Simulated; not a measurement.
# Ru4Sn4Sr4Al, r2SCAN: a self-consistent calculation at fixed positions

Program: an electronic-structure code (development build), plane waves with its own PAW datasets. The cell is a crystal's, with a point defect. It was generated, and needn't be a real material.

## Input

Lengths are in Å, energies in eV and positions fractional. Keys for the starting density, mixing and convergence are left out.

```yaml
crystal:
  lattice:
    - [8.309493, 0.034531, -0.078169]
    - [0.020769, 5.010103, 0.019628]
    - [-0.083616, 0.034908, 8.884077]
  atoms:
    - { symbol: Ru, position: [0.638819, 0.265139, 0.06909] }
    - { symbol: Ru, position: [0.858142, 0.737177, 0.5588] }
    - { symbol: Ru, position: [0.146269, 0.241926, 0.440865] }
    - { symbol: Ru, position: [0.365561, 0.745023, 0.926657] }
    - { symbol: Sn, position: [0.271856, 0.248795, 0.106917] }
    - { symbol: Sn, position: [0.222919, 0.751406, 0.610095] }
    - { symbol: Sn, position: [0.785616, 0.260604, 0.390383] }
    - { symbol: Sn, position: [0.729744, 0.76552, 0.892838] }
    - { symbol: Sr, position: [0.516498, 0.266511, 0.690313] }
    - { symbol: Sr, position: [0.990012, 0.743053, 0.198544] }
    - { symbol: Sr, position: [0.009771, 0.256178, 0.811262] }
    - { symbol: Sr, position: [0.494734, 0.74485, 0.316378] }
    - { symbol: Al, position: [0.998122, 0.231089, 0.105569] }
kpoints:
  mp_grid: { grid: [2, 4, 2], shift: [0.5, 0.5, 0.0] }
magnetization:
  spin_polarized: false
scf:
  occupations: { method: fermi_dirac, width: 0.1132 }
  lower_state_search: "off"
hamiltonian:
  pseudopotentials: { kind: paw }
  xc: r2scan
basis:
  ecutwfc: 500
```

## Result

- Free energy: -62473.0732 eV per cell, -4805.6210 eV per atom (its zero depends on the PAW datasets)
- Energy extrapolated to zero smearing: -62472.7527 eV per cell
- Valence electrons: 163
- k-points at the start of the run: 8
- Spin: not polarised

Electrons near each atom are the smooth valence density's integral over a sphere (radii in Å: Ru 1.40, Sn 1.40, Sr 1.40, Al 1.40). The spheres may overlap, only waves up to 11 Å⁻¹ are summed, and the values aren't ionic charges.

| Atom | Electrons |
|---|---|
| Ru 1 | 14.70 |
| Ru 2 | 14.72 |
| Ru 3 | 14.71 |
| Ru 4 | 14.69 |
| Sn 5 | 12.37 |
| Sn 6 | 12.17 |
| Sn 7 | 12.19 |
| Sn 8 | 12.13 |
| Sr 9 | 7.97 |
| Sr 10 | 8.17 |
| Sr 11 | 8.08 |
| Sr 12 | 7.96 |
| Al 13 | 2.45 |

Long-wave Fourier components of the smooth valence density, as its integral over the cell times exp(-iG·r), in electrons:

| h k l | d, Å | Re | Im |
|---|---|---|---|
| 0 0 1 | 8.883 | 0.67 | -1.20 |
| 1 0 0 | 8.308 | 3.11 | 0.54 |
| 1 0 -1 | 6.126 | -27.2 | 2.59 |
| 1 0 1 | 6.011 | -24.5 | -1.67 |
| 0 1 0 | 5.010 | -2.92 | -1.64 |
| 0 0 2 | 4.441 | 24.3 | 0.07 |
| 0 1 1 | 4.379 | -22.6 | -1.60 |
| 0 1 -1 | 4.349 | 23.6 | -2.22 |
| 1 1 0 | 4.306 | 0.09 | -3.73 |
| 1 -1 0 | 4.274 | 1.90 | 0.10 |
| 2 0 0 | 4.154 | -22.0 | 0.61 |
| 1 0 -2 | 3.948 | 11.8 | 1.02 |
| 1 0 2 | 3.886 | -9.78 | -0.87 |
| 1 1 -1 | 3.879 | 4.41 | 0.34 |

This state isn't known to be the ground state.
